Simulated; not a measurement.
# Sr3OMn, r2SCANh: a self-consistent calculation at fixed positions

Program: an electronic-structure code (development build), plane waves with its own PAW datasets. The cell is a known structure type with other elements put in, at an estimated volume. It was generated, and needn't be a real material.

## Input

Lengths are in Å, energies in eV and positions fractional. Keys for the starting density, mixing and convergence are left out.

```yaml
crystal:
  lattice:
    - [4.88396587, 0.0, 0.0]
    - [0.0, 4.88396587, 0.0]
    - [0.0, 0.0, 4.88396587]
  atoms:
    - { symbol: Sr, position: [0.0, 0.5, 0.5] }
    - { symbol: Sr, position: [0.5, 0.0, 0.5] }
    - { symbol: Sr, position: [0.5, 0.5, 0.0] }
    - { symbol: O, position: [0.5, 0.5, 0.5] }
    - { symbol: Mn, position: [0.0, 0.0, 0.0], spin: 4.5 }
kpoints:
  mp_grid: { grid: [2, 2, 2], shift: [0, 0, 0] }
magnetization:
  spin_polarized: true
scf:
  occupations: { method: fermi_dirac, width: 0.142 }
hamiltonian:
  pseudopotentials: { kind: paw }
  xc: r2scanh
basis:
  ecutwfc: 500
```

## Result

The hybrid ran on the mesh above. Its free energy and density were then corrected to a 4×4×4 mesh, by adding the change that an r2SCAN run showed between the two meshes.

- Free energy: -15138.5861 eV per cell, -3027.7172 eV per atom (its zero depends on the PAW datasets)
- Valence electrons: 51
- k-points at the start of the run: 4
- Spin: collinear
- Total spin moment of the cell: about 5.6 μB

Electrons near each atom are the smooth valence density's integral over a sphere (radii in Å: Sr 1.40, O 0.95, Mn 1.40). The spheres may overlap, only waves up to 11 Å⁻¹ are summed, and the values aren't ionic charges. The spin moments are the program's own, from other spheres that don't overlap.

| Atom | Electrons | Spin moment, μB |
|---|---|---|
| Sr 1 | 8.18 | 0.02 |
| Sr 2 | 8.18 | 0.02 |
| Sr 3 | 8.18 | 0.02 |
| O 4 | 5.76 | 0.00 |
| Mn 5 | 13.84 | 4.99 |

Long-wave Fourier components of the smooth valence density, as its integral over the cell times exp(-iG·r), in electrons:

| h k l | d, Å | Re | Im |
|---|---|---|---|
| 0 0 1 | 4.884 | 0.29 | 0.00 |
| 0 1 0 | 4.884 | 0.29 | 0.00 |
| 1 0 0 | 4.884 | 0.29 | 0.00 |
| 0 1 1 | 3.454 | 10.6 | 0.00 |
| 0 1 -1 | 3.454 | 10.6 | 0.00 |
| 1 0 1 | 3.454 | 10.6 | 0.00 |
| 1 0 -1 | 3.454 | 10.6 | 0.00 |
| 1 1 0 | 3.454 | 10.6 | 0.00 |
| 1 -1 0 | 3.454 | 10.6 | 0.00 |
| 1 1 1 | 2.820 | 18.1 | 0.00 |
| 1 1 -1 | 2.820 | 18.1 | 0.00 |
| 1 -1 1 | 2.820 | 18.1 | 0.00 |
| 1 -1 -1 | 2.820 | 18.1 | 0.00 |
| 0 0 2 | 2.442 | 23.5 | 0.00 |

This state isn't known to be the ground state.
